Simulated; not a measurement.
# Ag2Na4Sb2, PBE0: a self-consistent calculation at fixed positions

Program: an electronic-structure code (development build), plane waves with its own PAW datasets. The cell is a crystal's, with a point defect. It was generated, and needn't be a real material.

## Input

Lengths are in Å, energies in eV and positions fractional. Keys for the starting density, mixing and convergence are left out.

```yaml
crystal:
  lattice:
    - [4.634016, 4.003432, -0.053713]
    - [4.582563, -3.942936, 0.028732]
    - [0.015521, 0.060225, -5.666431]
  atoms:
    - { symbol: Ag, position: [0.715067, 0.938604, 0.757043] }
    - { symbol: Na, position: [0.391709, 0.971451, 0.207641] }
    - { symbol: Na, position: [0.04517, 0.618467, 0.142191] }
    - { symbol: Na, position: [0.02391, 0.317349, 0.787286] }
    - { symbol: Na, position: [0.494674, 0.45274, 0.969539] }
    - { symbol: Ag, position: [0.50348, 0.487678, 0.529596] }
    - { symbol: Sb, position: [0.218131, 0.769919, 0.792312] }
    - { symbol: Sb, position: [0.748481, 0.208648, 0.217111] }
kpoints:
  mp_grid: { grid: [2, 2, 2], shift: [0, 0, 0] }
magnetization:
  spin_polarized: false
scf:
  occupations: { method: gaussian, width: 0.0111 }
hamiltonian:
  pseudopotentials: { kind: paw }
  xc: pbe0
basis:
  ecutwfc: 420
```

## Result

The hybrid ran on the mesh above. Its free energy and density were then corrected to a 3×3×3 mesh, by adding the change that a PBE run showed between the two meshes.

- Free energy: -34108.5780 eV per cell, -4263.5722 eV per atom (its zero depends on the PAW datasets)
- Valence electrons: 104
- k-points at the start of the run: 8
- Spin: not polarised

Electrons near each atom are the smooth valence density's integral over a sphere (radii in Å: Ag 1.40, Na 1.40, Sb 1.40). The spheres may overlap, only waves up to 11 Å⁻¹ are summed, and the values aren't ionic charges.

| Atom | Electrons |
|---|---|
| Ag 1 | 17.84 |
| Na 2 | 8.34 |
| Na 3 | 8.45 |
| Na 4 | 8.27 |
| Na 5 | 8.77 |
| Ag 6 | 18.11 |
| Sb 7 | 13.28 |
| Sb 8 | 13.22 |

Long-wave Fourier components of the smooth valence density, as the integral over the cell of the density times exp(-iG·r), in electrons:

| h k l | d, Å | Re | Im |
|---|---|---|---|
| 1 0 0 | 6.056 | -16.9 | 8.39 |
| 0 1 0 | 5.979 | -5.22 | 2.58 |
| 0 0 1 | 5.665 | 7.08 | 15.0 |
| 1 1 0 | 4.608 | 24.3 | 14.8 |
| 1 0 1 | 4.178 | 14.5 | -1.42 |
| 0 1 -1 | 4.138 | 21.8 | -0.74 |
| 1 0 -1 | 4.098 | 10.8 | -5.17 |
| 0 1 1 | 4.087 | -7.37 | 4.51 |
| 1 -1 0 | 3.972 | -11.6 | 10.8 |
| 1 1 1 | 3.584 | -12.3 | 3.36 |
| 1 1 -1 | 3.566 | -2.27 | 4.13 |
| 1 -1 1 | 3.285 | -36.3 | 13.7 |
| 1 -1 -1 | 3.221 | 2.62 | -16.4 |
| 2 0 0 | 3.028 | 4.17 | -8.21 |

This state isn't known to be the ground state.
